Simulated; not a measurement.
# Mg4F8Au3In, a composed functional: a self-consistent calculation at fixed positions

Program: an electronic-structure code (development build), plane waves with its own PAW datasets. The cell is a stack of two films. It was generated, and needn't be a real material.

## Input

Lengths are in Å, energies in eV and positions fractional. Keys for the starting density, mixing and convergence are left out.

```yaml
crystal:
  lattice:
    - [4.764923, 0.147207, 0.101925]
    - [0.147207, 4.621359, 0.040677]
    - [0.210017, 0.083814, 9.66746]
  atoms:
    - { symbol: Mg, position: [0.248304, 0.400069, 0.496271] }
    - { symbol: Mg, position: [0.754706, 0.392272, 0.223231] }
    - { symbol: Mg, position: [0.766804, 0.891731, 0.499512] }
    - { symbol: Mg, position: [0.261858, 0.885319, 0.228107] }
    - { symbol: F, position: [0.59856, 0.735782, 0.142937] }
    - { symbol: F, position: [0.42436, 0.042881, 0.411936] }
    - { symbol: F, position: [0.109817, 0.554852, 0.312347] }
    - { symbol: F, position: [0.909812, 0.239147, 0.046799] }
    - { symbol: F, position: [0.917708, 0.041104, 0.30971] }
    - { symbol: F, position: [0.10316, 0.74022, 0.043929] }
    - { symbol: F, position: [0.413801, 0.242825, 0.138634] }
    - { symbol: F, position: [0.613167, 0.551162, 0.411501] }
    - { symbol: Au, position: [0.59259, 0.925752, 0.864427] }
    - { symbol: Au, position: [0.103281, 0.92525, 0.649453] }
    - { symbol: Au, position: [0.591707, 0.427904, 0.649969] }
    - { symbol: In, position: [0.092593, 0.434538, 0.865712] }
kpoints:
  mp_grid: { grid: [4, 4, 2], shift: [0.0, 0.0, 0.0] }
magnetization:
  spin_polarized: false
scf:
  occupations: { method: fermi_dirac }
  lower_state_search: "off"
hamiltonian:
  pseudopotentials: { kind: paw }
  xc: { exchange: r2scan, correlation: pbesol }
basis:
  ecutwfc: 500
```

## Result

- Free energy: -59369.4546 eV per cell, -3710.5909 eV per atom (its zero depends on the PAW datasets)
- Energy extrapolated to zero smearing: -59369.4176 eV per cell
- Valence electrons: 166
- k-points at the start of the run: 20
- Spin: not polarised

Electrons near each atom are the smooth valence density's integral over a sphere (radii in Å: Mg 1.40, F 0.96, Au 1.40, In 1.40). The spheres may overlap, only waves up to 11 Å⁻¹ are summed, and the values aren't ionic charges.

| Atom | Electrons |
|---|---|
| Mg 1 | 9.62 |
| Mg 2 | 9.93 |
| Mg 3 | 9.77 |
| Mg 4 | 10.11 |
| F 5 | 6.83 |
| F 6 | 6.83 |
| F 7 | 6.83 |
| F 8 | 6.76 |
| F 9 | 6.85 |
| F 10 | 6.72 |
| F 11 | 6.78 |
| F 12 | 6.83 |
| Au 13 | 17.57 |
| Au 14 | 17.94 |
| Au 15 | 17.89 |
| In 16 | 11.23 |

Long-wave Fourier components of the smooth valence density, as its integral over the cell times exp(-iG·r), in electrons:

| h k l | d, Å | Re | Im |
|---|---|---|---|
| 0 0 1 | 9.660 | -12.1 | -1.85 |
| 0 0 2 | 4.830 | -7.36 | -8.49 |
| 1 0 0 | 4.755 | -4.91 | 2.33 |
| 0 1 0 | 4.614 | 4.11 | 4.64 |
| 1 0 1 | 4.339 | 3.02 | -0.48 |
| 1 0 -1 | 4.196 | 6.11 | 4.15 |
| 0 1 1 | 4.189 | 1.16 | 4.21 |
| 0 1 -1 | 4.139 | 4.16 | -2.94 |
| 1 0 2 | 3.462 | -1.76 | -0.60 |
| 1 1 0 | 3.419 | 5.60 | -0.15 |
| 0 1 2 | 3.362 | -3.88 | 3.68 |
| 1 0 -2 | 3.319 | 3.59 | 0.89 |
| 0 1 -2 | 3.311 | 2.51 | -5.16 |
| 1 1 1 | 3.267 | -22.7 | -8.93 |

This state isn't known to be the ground state.
